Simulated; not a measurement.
# Ag2S2Se2, PBEsol with spin-orbit coupling: a self-consistent calculation at fixed positions

Program: an electronic-structure code (development build), plane waves with its own PAW datasets. The cell is a known structure type with other elements put in, then strained and with its atoms displaced. It was generated, and needn't be a real material.

## Input

Lengths are in Å, energies in eV and positions fractional. Keys for the starting density, mixing and convergence are left out.

```yaml
crystal:
  lattice:
    - [4.183803, 0.213723, -0.003785]
    - [0.213723, 4.122365, 0.027993]
    - [-0.006356, 0.047006, 7.139732]
  atoms:
    - { symbol: Ag, position: [0.019951, 0.995424, 0.988786] }
    - { symbol: Ag, position: [0.526937, 0.497317, 0.011958] }
    - { symbol: S, position: [0.995915, 0.530065, 0.219633] }
    - { symbol: S, position: [0.496508, 0.022412, 0.786666] }
    - { symbol: Se, position: [0.019179, 0.467201, 0.639681] }
    - { symbol: Se, position: [0.52708, 0.026427, 0.333991] }
kpoints:
  mp_grid: { grid: [4, 5, 3], shift: [0.5, 0.0, 0.0] }
magnetization:
  noncollinear: true
  spin_orbit: true
scf:
  occupations: { method: fermi_dirac }
hamiltonian:
  pseudopotentials: { kind: paw_fr }
  xc: pbesol
basis:
  ecutwfc: 420
```

## Result

- Free energy: -27664.6535 eV per cell, -4610.7756 eV per atom (its zero depends on the PAW datasets)
- Energy extrapolated to zero smearing: -27664.5529 eV per cell
- Valence electrons: 82
- k-points at the start of the run: 30
- Spin: spinor wavefunctions, with every site's spin moment under 0.01 μB

Electrons near each atom are the smooth valence density's integral over a sphere (radii in Å: Ag 1.40, S 1.32, Se 1.40). The spheres may overlap, only waves up to 11 Å⁻¹ are summed, and the values aren't ionic charges.

| Atom | Electrons |
|---|---|
| Ag 1 | 18.12 |
| Ag 2 | 18.11 |
| S 3 | 5.13 |
| S 4 | 5.14 |
| Se 5 | 14.56 |
| Se 6 | 14.59 |

Long-wave Fourier components of the smooth valence density, as its integral over the cell times exp(-iG·r), in electrons:

| h k l | d, Å | Re | Im |
|---|---|---|---|
| 0 0 1 | 7.139 | 20.1 | -1.51 |
| 1 0 0 | 4.167 | 0.17 | 1.29 |
| 0 1 0 | 4.106 | 0.15 | -4.34 |
| 1 0 -1 | 3.603 | -4.99 | -14.4 |
| 1 0 1 | 3.595 | 1.61 | 15.4 |
| 0 1 1 | 3.580 | 2.82 | -8.05 |
| 0 0 2 | 3.570 | 13.7 | -1.27 |
| 0 1 -1 | 3.539 | 0.50 | 13.5 |
| 1 1 0 | 3.087 | -0.94 | 0.23 |
| 1 1 1 | 2.842 | 38.1 | -3.53 |
| 1 1 -1 | 2.825 | 30.6 | -4.48 |
| 1 -1 0 | 2.785 | -1.03 | -1.53 |
| 1 0 -2 | 2.715 | 5.22 | 16.7 |
| 0 1 2 | 2.712 | -3.39 | 24.5 |

This state isn't known to be the ground state.
